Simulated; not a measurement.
# O4Ta4N4, BLYP with spin-orbit coupling: a self-consistent calculation at fixed positions

Program: an electronic-structure code (development build), plane waves with its own PAW datasets. The cell matches entry 1528855 of the Crystallography Open Database, at 1.023 times its volume per atom.

## Input

Lengths are in Å, energies in eV and positions fractional. Keys for the starting density, mixing and convergence are left out.

```yaml
crystal:
  lattice:
    - [0.0, 3.920821, 0.0]
    - [6.543032, -1.960411, 0.0]
    - [2.028107, 0.0, -6.466539]
  atoms:
    - { symbol: O, position: [0.1347, 0.2694, 0.7891] }
    - { symbol: O, position: [0.8653, 0.7306, 0.2109] }
    - { symbol: O, position: [0.3586, 0.7172, 0.5069] }
    - { symbol: O, position: [0.6414, 0.2828, 0.4931] }
    - { symbol: Ta, position: [0.6024, 0.2048, 0.7937] }
    - { symbol: Ta, position: [0.3976, 0.7952, 0.2063] }
    - { symbol: Ta, position: [0.311, 0.622, 0.8058] }
    - { symbol: Ta, position: [0.689, 0.378, 0.1942] }
    - { symbol: "N", position: [0.7586, 0.5172, 0.8525] }
    - { symbol: "N", position: [0.2414, 0.4828, 0.1475] }
    - { symbol: "N", position: [0.4458, 0.8916, 0.8628] }
    - { symbol: "N", position: [0.5542, 0.1084, 0.1372] }
kpoints:
  mp_grid: { grid: [5, 3, 3], shift: [0.0, 0.5, 0.5] }
magnetization:
  noncollinear: true
  spin_orbit: true
scf:
  occupations: { method: fermi_dirac, width: 0.0135 }
hamiltonian:
  pseudopotentials: { kind: paw_fr }
  xc: blyp
basis:
  ecutwfc: 420
```

## Result

- Free energy: -43749.6419 eV per cell, -3645.8035 eV per atom (its zero depends on the PAW datasets)
- Energy extrapolated to zero smearing: -43749.6419 eV per cell
- Valence electrons: 96
- k-points at the start of the run: 23
- Spin: spinor wavefunctions, with every site's spin moment under 0.01 μB

Electrons near each atom are the smooth valence density's integral over a sphere (radii in Å: O 0.95, Ta 1.40, N 1.02). The spheres may overlap, only waves up to 11 Å⁻¹ are summed, and the values aren't ionic charges.

| Atom | Electrons |
|---|---|
| O 1 | 5.80 |
| O 2 | 5.80 |
| O 3 | 5.78 |
| O 4 | 5.78 |
| Ta 5 | 11.67 |
| Ta 6 | 11.67 |
| Ta 7 | 11.69 |
| Ta 8 | 11.69 |
| N 9 | 5.11 |
| N 10 | 5.11 |
| N 11 | 5.14 |
| N 12 | 5.14 |

Long-wave Fourier components of the smooth valence density, as its integral over the cell times exp(-iG·r), in electrons:

| h k l | d, Å | Re | Im |
|---|---|---|---|
| 0 0 1 | 6.466 | 16.3 | 0.00 |
| 0 1 0 | 6.243 | -15.1 | 0.00 |
| 0 1 1 | 5.365 | 8.10 | 0.00 |
| 0 1 -1 | 3.941 | -11.0 | 0.00 |
| 1 0 0 | 3.741 | -25.4 | 0.00 |
| 1 -1 0 | 3.741 | -25.4 | 0.00 |
| 1 0 1 | 3.372 | 5.56 | 0.00 |
| 1 -1 -1 | 3.372 | 5.56 | 0.00 |
| 0 1 2 | 3.303 | 5.15 | 0.00 |
| 0 0 2 | 3.233 | -24.4 | 0.00 |
| 0 2 1 | 3.213 | 22.5 | 0.00 |
| 0 2 0 | 3.122 | -19.5 | 0.00 |
| 1 0 -1 | 3.119 | -8.56 | 0.00 |
| 1 -1 1 | 3.119 | -8.56 | 0.00 |

This state isn't known to be the ground state.
